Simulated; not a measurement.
# Mn8As8, PBE: a self-consistent calculation at fixed positions

Program: an electronic-structure code (development build), plane waves with its own PAW datasets. The cell is strained, with displaced atoms. It was generated, and needn't be a real material.

## Input

Lengths are in Å, energies in eV and positions fractional. Keys for the starting density, mixing and convergence are left out.

```yaml
crystal:
  lattice:
    - [5.472034, 0.29531, 0.009705]
    - [0.366948, 6.903113, 0.293841]
    - [0.010779, 0.262641, 6.188238]
  atoms:
    - { symbol: Mn, position: [0.011777, 0.125346, 0.198579] }
    - { symbol: Mn, position: [0.01928, 0.625037, 0.19213] }
    - { symbol: Mn, position: [0.493762, 0.366156, 0.705242] }
    - { symbol: Mn, position: [0.484675, 0.882042, 0.705305] }
    - { symbol: Mn, position: [0.511612, 0.122926, 0.303084] }
    - { symbol: Mn, position: [0.522417, 0.61834, 0.295086] }
    - { symbol: Mn, position: [0.99255, 0.37094, 0.805091] }
    - { symbol: Mn, position: [0.978928, 0.875661, 0.802665] }
    - { symbol: As, position: [0.195156, 0.124705, 0.568633] }
    - { symbol: As, position: [0.196395, 0.62192, 0.577394] }
    - { symbol: As, position: [0.303887, 0.374486, 0.063548] }
    - { symbol: As, position: [0.294459, 0.882147, 0.064057] }
    - { symbol: As, position: [0.70421, 0.130904, 0.925056] }
    - { symbol: As, position: [0.701272, 0.619945, 0.920979] }
    - { symbol: As, position: [0.804717, 0.374309, 0.425335] }
    - { symbol: As, position: [0.806648, 0.877271, 0.42393] }
kpoints:
  mp_grid: { grid: [4, 3, 3], shift: [0.0, 0.0, 0.0] }
magnetization:
  spin_polarized: false
scf:
  occupations: { method: fermi_dirac }
  lower_state_search: "off"
hamiltonian:
  pseudopotentials: { kind: paw }
  xc: pbe
basis:
  ecutwfc: 420
```

## Result

- Free energy: -70040.0468 eV per cell, -4377.5029 eV per atom (its zero depends on the PAW datasets)
- Energy extrapolated to zero smearing: -70039.5611 eV per cell
- Valence electrons: 240
- k-points at the start of the run: 19
- Spin: not polarised

Electrons near each atom are the smooth valence density's integral over a sphere (radii in Å: Mn 1.40, As 1.40). The spheres may overlap, only waves up to 11 Å⁻¹ are summed, and the values aren't ionic charges.

| Atom | Electrons |
|---|---|
| Mn 1 | 14.87 |
| Mn 2 | 14.76 |
| Mn 3 | 14.95 |
| Mn 4 | 14.86 |
| Mn 5 | 14.85 |
| Mn 6 | 14.78 |
| Mn 7 | 14.90 |
| Mn 8 | 14.84 |
| As 9 | 14.42 |
| As 10 | 14.30 |
| As 11 | 14.43 |
| As 12 | 14.39 |
| As 13 | 14.49 |
| As 14 | 14.39 |
| As 15 | 14.41 |
| As 16 | 14.37 |

Long-wave Fourier components of the smooth valence density, as its integral over the cell times exp(-iG·r), in electrons:

| h k l | d, Å | Re | Im |
|---|---|---|---|
| 0 1 0 | 6.855 | 0.79 | -3.07 |
| 0 0 1 | 6.171 | 2.95 | 1.93 |
| 1 0 0 | 5.449 | 2.05 | 0.85 |
| 0 1 1 | 4.793 | -0.89 | 0.48 |
| 1 1 0 | 4.506 | 0.41 | 0.60 |
| 0 1 -1 | 4.405 | -1.60 | 0.24 |
| 1 0 -1 | 4.091 | 2.75 | -0.05 |
| 1 0 1 | 4.078 | 3.69 | -1.78 |
| 1 -1 0 | 4.060 | 0.41 | -2.15 |
| 1 1 1 | 3.735 | 0.07 | -0.85 |
| 1 1 -1 | 3.551 | 1.88 | 0.68 |
| 1 -1 -1 | 3.477 | 0.36 | 1.28 |
| 0 2 0 | 3.427 | 1.93 | -0.05 |
| 1 -1 1 | 3.312 | -0.03 | -1.57 |

This state isn't known to be the ground state.
